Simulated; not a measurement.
# SmPt3, PBE +U: a self-consistent calculation at fixed positions

Program: an electronic-structure code (development build), plane waves with its own PAW datasets. The cell is strained, with displaced atoms. It was generated, and needn't be a real material.

## Input

Lengths are in Å, energies in eV and positions fractional. Keys for the starting density, mixing and convergence are left out.

```yaml
crystal:
  lattice:
    - [3.999864, 0.079425, -0.107776]
    - [0.079425, 4.012969, 0.101311]
    - [-0.107776, 0.101311, 3.99749]
  atoms:
    - { symbol: Sm, position: [0.969755, 0.987873, 0.965905] }
    - { symbol: Pt, position: [0.008438, 0.467317, 0.488121] }
    - { symbol: Pt, position: [0.452994, 0.046348, 0.47808] }
    - { symbol: Pt, position: [0.424197, 0.4611, 0.009922] }
kpoints:
  mp_grid: { grid: [5, 5, 5], shift: [0.0, 0.0, 0.0] }
magnetization:
  spin_polarized: true
scf:
  occupations: { method: fermi_dirac, width: 0.125 }
hamiltonian:
  pseudopotentials: { kind: paw }
  xc: pbe
  hubbard:
    projectors: all-electron-ortho-atomic
    sites: [{ species: Sm, l: f, u_eff: 3.08 }]
basis:
  ecutwfc: 420
```

## Result

- Free energy: -45813.3770 eV per cell, -11453.3443 eV per atom (its zero depends on the PAW datasets)
- Energy extrapolated to zero smearing: -45813.3191 eV per cell
- Valence electrons: 70
- k-points at the start of the run: 63
- Spin: collinear
- Total spin moment of the cell: about 5.0 μB

Electrons near each atom are the smooth valence density's integral over a sphere (radii in Å: Sm 1.40, Pt 1.40). The spheres may overlap, only waves up to 11 Å⁻¹ are summed, and the values aren't ionic charges. The spin moments are the program's own, from other spheres that don't overlap.

| Atom | Electrons | Spin moment, μB |
|---|---|---|
| Sm 1 | 14.19 | 5.03 |
| Pt 2 | 17.38 | -0.05 |
| Pt 3 | 17.40 | -0.05 |
| Pt 4 | 17.37 | -0.06 |

Eigenvalues of the Hubbard occupation matrices (spin up; spin down):

- Sm 1 4f: 0.08 0.10 0.99 1.00 1.00 1.00 1.00; 0.01 0.01 0.01 0.01 0.01 0.02 0.02

Long-wave Fourier components of the smooth valence density, as its integral over the cell times exp(-iG·r), in electrons:

| h k l | d, Å | Re | Im |
|---|---|---|---|
| 0 1 0 | 4.006 | -2.32 | -9.00 |
| 1 0 0 | 3.993 | -0.55 | -8.69 |
| 0 0 1 | 3.989 | -2.53 | -1.32 |
| 1 0 -1 | 2.904 | -0.70 | -2.65 |
| 0 1 1 | 2.904 | -2.61 | 4.99 |
| 1 1 0 | 2.889 | -4.93 | 7.44 |
| 1 -1 0 | 2.771 | -0.42 | 0.22 |
| 0 1 -1 | 2.756 | -0.89 | 1.35 |
| 1 0 1 | 2.747 | -2.78 | 3.04 |
| 1 -1 -1 | 2.360 | 29.6 | 2.62 |
| 1 1 -1 | 2.343 | 28.4 | 5.66 |
| 1 1 1 | 2.337 | 28.1 | 10.9 |
| 1 -1 1 | 2.200 | 25.8 | 6.71 |
| 0 2 0 | 2.003 | 21.8 | 2.76 |

This state isn't known to be the ground state. An open f shell has many self-consistent states, and a run often ends in a higher one.
